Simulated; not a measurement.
# Sb8Te8I8, r2SCAN: a self-consistent calculation at fixed positions

Program: an electronic-structure code (development build), plane waves with its own PAW datasets. The cell is disordered. It was generated, and needn't be a real material.

## Input

Lengths are in Å, energies in eV and positions fractional. Keys for the starting density, mixing and convergence are left out.

```yaml
crystal:
  lattice:
    - [8.944117, 1.187779, 0.024875]
    - [0.530717, 10.421083, -0.276341]
    - [1.062059, 1.085616, 9.436748]
  atoms:
    - { symbol: Sb, position: [0.384812, 0.360548, 0.435897] }
    - { symbol: Sb, position: [0.648508, 0.249528, 0.653873] }
    - { symbol: Sb, position: [0.075369, 0.31535, 0.195847] }
    - { symbol: Sb, position: [0.773783, 0.741378, 0.031614] }
    - { symbol: Sb, position: [0.638452, 0.479735, 0.199536] }
    - { symbol: Sb, position: [0.02259, 0.910308, 0.129675] }
    - { symbol: Sb, position: [0.148884, 0.601545, 0.271361] }
    - { symbol: Sb, position: [0.040986, 0.299232, 0.552187] }
    - { symbol: Te, position: [0.949741, 0.828579, 0.472503] }
    - { symbol: Te, position: [0.681726, 0.479568, 0.853201] }
    - { symbol: Te, position: [0.280329, 0.460187, 0.928078] }
    - { symbol: Te, position: [0.428734, 0.661844, 0.488514] }
    - { symbol: Te, position: [0.250939, 0.965671, 0.384227] }
    - { symbol: Te, position: [0.867184, 0.202267, 0.988507] }
    - { symbol: Te, position: [0.625286, 0.885862, 0.327664] }
    - { symbol: Te, position: [0.737956, 0.170961, 0.324625] }
    - { symbol: I, position: [0.008576, 0.578565, 0.719647] }
    - { symbol: I, position: [0.432, 0.146567, 0.135488] }
    - { symbol: I, position: [0.946445, 0.025602, 0.717076] }
    - { symbol: I, position: [0.408444, 0.713543, 0.033094] }
    - { symbol: I, position: [0.662078, 0.778563, 0.706292] }
    - { symbol: I, position: [0.323504, 0.164693, 0.806488] }
    - { symbol: I, position: [0.804192, 0.564929, 0.454466] }
    - { symbol: I, position: [0.289404, 0.865, 0.737522] }
kpoints:
  mp_grid: { grid: [2, 2, 2], shift: [0.5, 0.5, 0.0] }
magnetization:
  spin_polarized: false
scf:
  occupations: { method: cold, width: 0.1353 }
  lower_state_search: "off"
hamiltonian:
  pseudopotentials: { kind: paw }
  xc: r2scan
basis:
  ecutwfc: 500
```

## Result

- Free energy: -168164.3698 eV per cell, -7006.8487 eV per atom (its zero depends on the PAW datasets)
- Energy extrapolated to zero smearing: -168164.3617 eV per cell
- Valence electrons: 384
- k-points at the start of the run: 4
- Spin: not polarised

Electrons near each atom are the smooth valence density's integral over a sphere (radii in Å: Sb 1.40, Te 1.40, I 1.40). The spheres may overlap, only waves up to 11 Å⁻¹ are summed, and the values aren't ionic charges.

| Atom | Electrons |
|---|---|
| Sb 1 | 12.82 |
| Sb 2 | 12.77 |
| Sb 3 | 12.77 |
| Sb 4 | 12.77 |
| Sb 5 | 12.78 |
| Sb 6 | 12.77 |
| Sb 7 | 12.78 |
| Sb 8 | 12.76 |
| Te 9 | 13.89 |
| Te 10 | 13.88 |
| Te 11 | 13.84 |
| Te 12 | 13.88 |
| Te 13 | 13.86 |
| Te 14 | 13.88 |
| Te 15 | 13.87 |
| Te 16 | 13.90 |
| I 17 | 15.01 |
| I 18 | 15.00 |
| I 19 | 14.99 |
| I 20 | 15.00 |
| I 21 | 15.05 |
| I 22 | 14.97 |
| I 23 | 15.04 |
| I 24 | 15.01 |

Long-wave Fourier components of the smooth valence density, as its integral over the cell times exp(-iG·r), in electrons:

| h k l | d, Å | Re | Im |
|---|---|---|---|
| 0 1 0 | 10.238 | -10.9 | 11.2 |
| 0 0 1 | 9.456 | -16.3 | -5.63 |
| 1 0 0 | 8.815 | 1.20 | 9.83 |
| 1 1 0 | 7.333 | 4.87 | -13.4 |
| 0 1 1 | 7.208 | -6.45 | -13.0 |
| 1 0 1 | 6.846 | -11.8 | -0.62 |
| 0 1 -1 | 6.711 | -0.46 | -10.6 |
| 1 1 1 | 6.252 | 21.7 | -4.22 |
| 1 -1 0 | 6.176 | 15.5 | -4.34 |
| 1 0 -1 | 6.112 | -10.3 | -14.0 |
| 1 1 -1 | 5.425 | -9.06 | -2.52 |
| 1 -1 1 | 5.259 | 15.6 | 15.4 |
| 0 2 0 | 5.119 | -24.4 | -1.66 |
| 1 -1 -1 | 5.087 | 0.34 | 2.48 |

This state isn't known to be the ground state.
